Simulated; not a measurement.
# Cs2PAgCl6, PBE: a self-consistent calculation at fixed positions

Program: an electronic-structure code (development build), plane waves with its own PAW datasets. The cell is a known structure type with other elements put in, at an estimated volume. It was generated, and needn't be a real material.

## Input

Lengths are in Å, energies in eV and positions fractional. Keys for the starting density, mixing and convergence are left out.

```yaml
crystal:
  lattice:
    - [0.0, 5.284196, 5.284196]
    - [5.284196, 0.0, 5.284196]
    - [5.284196, 5.284196, 0.0]
  atoms:
    - { symbol: Cs, position: [0.25, 0.25, 0.25] }
    - { symbol: Cs, position: [0.75, 0.75, 0.75] }
    - { symbol: P, position: [0.0, 0.0, 0.0] }
    - { symbol: Ag, position: [0.5, 0.5, 0.5] }
    - { symbol: Cl, position: [0.75373, 0.24627, 0.24627] }
    - { symbol: Cl, position: [0.24627, 0.75373, 0.24627] }
    - { symbol: Cl, position: [0.24627, 0.75373, 0.75373] }
    - { symbol: Cl, position: [0.75373, 0.24627, 0.75373] }
    - { symbol: Cl, position: [0.24627, 0.24627, 0.75373] }
    - { symbol: Cl, position: [0.75373, 0.75373, 0.24627] }
kpoints:
  mp_grid: { grid: [3, 3, 3], shift: [0.0, 0.0, 0.0] }
magnetization:
  spin_polarized: false
scf:
  occupations: { method: fermi_dirac }
  lower_state_search: "off"
hamiltonian:
  pseudopotentials: { kind: paw }
  xc: pbe
basis:
  ecutwfc: 420
```

## Result

- Free energy: -26175.6867 eV per cell, -2617.5687 eV per atom (its zero depends on the PAW datasets)
- Energy extrapolated to zero smearing: -26175.6862 eV per cell
- Valence electrons: 84
- k-points at the start of the run: 4
- Spin: not polarised

Electrons near each atom are the smooth valence density's integral over a sphere (radii in Å: Cs 1.40, P 1.39, Ag 1.40, Cl 1.28). The spheres may overlap, only waves up to 11 Å⁻¹ are summed, and the values aren't ionic charges.

| Atom | Electrons |
|---|---|
| Cs 1 | 6.68 |
| Cs 2 | 6.68 |
| P 3 | 3.76 |
| Ag 4 | 17.86 |
| Cl 5 | 6.16 |
| Cl 6 | 6.16 |
| Cl 7 | 6.16 |
| Cl 8 | 6.16 |
| Cl 9 | 6.16 |
| Cl 10 | 6.16 |

Long-wave Fourier components of the smooth valence density, as its integral over the cell times exp(-iG·r), in electrons:

| h k l | d, Å | Re | Im |
|---|---|---|---|
| 0 0 1 | 6.102 | -12.4 | 0.00 |
| 0 1 0 | 6.102 | -12.4 | 0.00 |
| 1 0 0 | 6.102 | -12.4 | 0.00 |
| 1 1 1 | 6.102 | -12.4 | 0.00 |
| 0 1 1 | 5.284 | 18.9 | 0.00 |
| 1 0 1 | 5.284 | 18.9 | 0.00 |
| 1 1 0 | 5.284 | 18.9 | 0.00 |
| 0 1 -1 | 3.736 | 16.1 | 0.00 |
| 1 0 -1 | 3.736 | 16.1 | 0.00 |
| 1 1 2 | 3.736 | 16.1 | 0.00 |
| 1 -1 0 | 3.736 | 16.1 | 0.00 |
| 1 2 1 | 3.736 | 16.1 | 0.00 |
| 2 1 1 | 3.736 | 16.1 | 0.00 |
| 0 1 2 | 3.187 | -11.6 | 0.00 |

This state isn't known to be the ground state.
